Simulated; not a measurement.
# Na2O8V2Ca2, PBE: a self-consistent calculation at fixed positions

Program: an electronic-structure code (development build), plane waves with its own PAW datasets. The cell is strained, with displaced atoms. It was generated, and needn't be a real material.

## Input

Lengths are in Å, energies in eV and positions fractional. Keys for the starting density, mixing and convergence are left out.

```yaml
crystal:
  lattice:
    - [2.88305341, 4.65560225, -0.04410101]
    - [3.0025661, -4.73127425, -0.03111503]
    - [0.09144011, 0.0099959, -7.12411776]
  atoms:
    - { symbol: Na, position: [0.51550302, 0.49735839, 0.00754215] }
    - { symbol: Na, position: [0.50543519, 0.492133, 0.50511443] }
    - { symbol: O, position: [0.2355727, 0.73550468, 0.44129641] }
    - { symbol: O, position: [0.72127286, 0.25892331, 0.94745617] }
    - { symbol: O, position: [0.75463047, 0.24464292, 0.57341455] }
    - { symbol: O, position: [0.25591678, 0.73612313, 0.05875298] }
    - { symbol: O, position: [0.72118699, 0.84138885, 0.74465639] }
    - { symbol: O, position: [0.29283085, 0.18104502, 0.24896159] }
    - { symbol: O, position: [0.83451355, 0.70960073, 0.23767947] }
    - { symbol: O, position: [0.16869552, 0.2813456, 0.74862733] }
    - { symbol: V, position: [0.85240537, 0.15305331, 0.74897878] }
    - { symbol: V, position: [0.14251373, 0.84328604, 0.25311106] }
    - { symbol: Ca, position: [0.18140421, 0.82194762, 0.74561536] }
    - { symbol: Ca, position: [0.82773347, 0.16989106, 0.25423907] }
kpoints:
  mp_grid: { grid: [4, 4, 3], shift: [0.5, 0.0, 0.0] }
magnetization:
  spin_polarized: false
scf:
  occupations: { method: fermi_dirac }
  lower_state_search: "off"
hamiltonian:
  pseudopotentials: { kind: paw }
  xc: pbe
basis:
  ecutwfc: 420
```

## Result

- Free energy: -16983.4632 eV per cell, -1213.1045 eV per atom (its zero depends on the PAW datasets)
- Energy extrapolated to zero smearing: -16983.4632 eV per cell
- Valence electrons: 112
- k-points at the start of the run: 24
- Spin: not polarised

Electrons near each atom are the smooth valence density's integral over a sphere (radii in Å: Na 1.40, O 0.95, V 1.40, Ca 1.40). The spheres may overlap, only waves up to 11 Å⁻¹ are summed, and the values aren't ionic charges.

| Atom | Electrons |
|---|---|
| Na 1 | 8.48 |
| Na 2 | 8.33 |
| O 3 | 5.80 |
| O 4 | 5.68 |
| O 5 | 5.93 |
| O 6 | 5.70 |
| O 7 | 5.87 |
| O 8 | 5.72 |
| O 9 | 5.94 |
| O 10 | 5.88 |
| V 11 | 16.72 |
| V 12 | 16.05 |
| Ca 13 | 8.41 |
| Ca 14 | 8.38 |

Long-wave Fourier components of the smooth valence density, as its integral over the cell times exp(-iG·r), in electrons:

| h k l | d, Å | Re | Im |
|---|---|---|---|
| 0 0 1 | 7.122 | -0.10 | 0.19 |
| 0 1 0 | 5.043 | 5.06 | -0.77 |
| 1 0 0 | 4.928 | 6.51 | 0.96 |
| 1 -1 0 | 4.692 | -5.45 | -1.43 |
| 0 1 1 | 4.156 | 11.9 | 1.32 |
| 1 0 1 | 4.097 | -13.9 | 0.55 |
| 0 1 -1 | 4.077 | -13.7 | -1.16 |
| 1 0 -1 | 4.009 | 10.3 | 1.42 |
| 1 -1 1 | 3.924 | -20.6 | -2.32 |
| 1 -1 -1 | 3.913 | 21.1 | -0.52 |
| 0 0 2 | 3.561 | -22.1 | -3.07 |
| 1 1 0 | 2.941 | 41.2 | 2.41 |
| 0 1 2 | 2.937 | -30.3 | 1.01 |
| 1 0 2 | 2.919 | -29.2 | 1.11 |

This state isn't known to be the ground state.
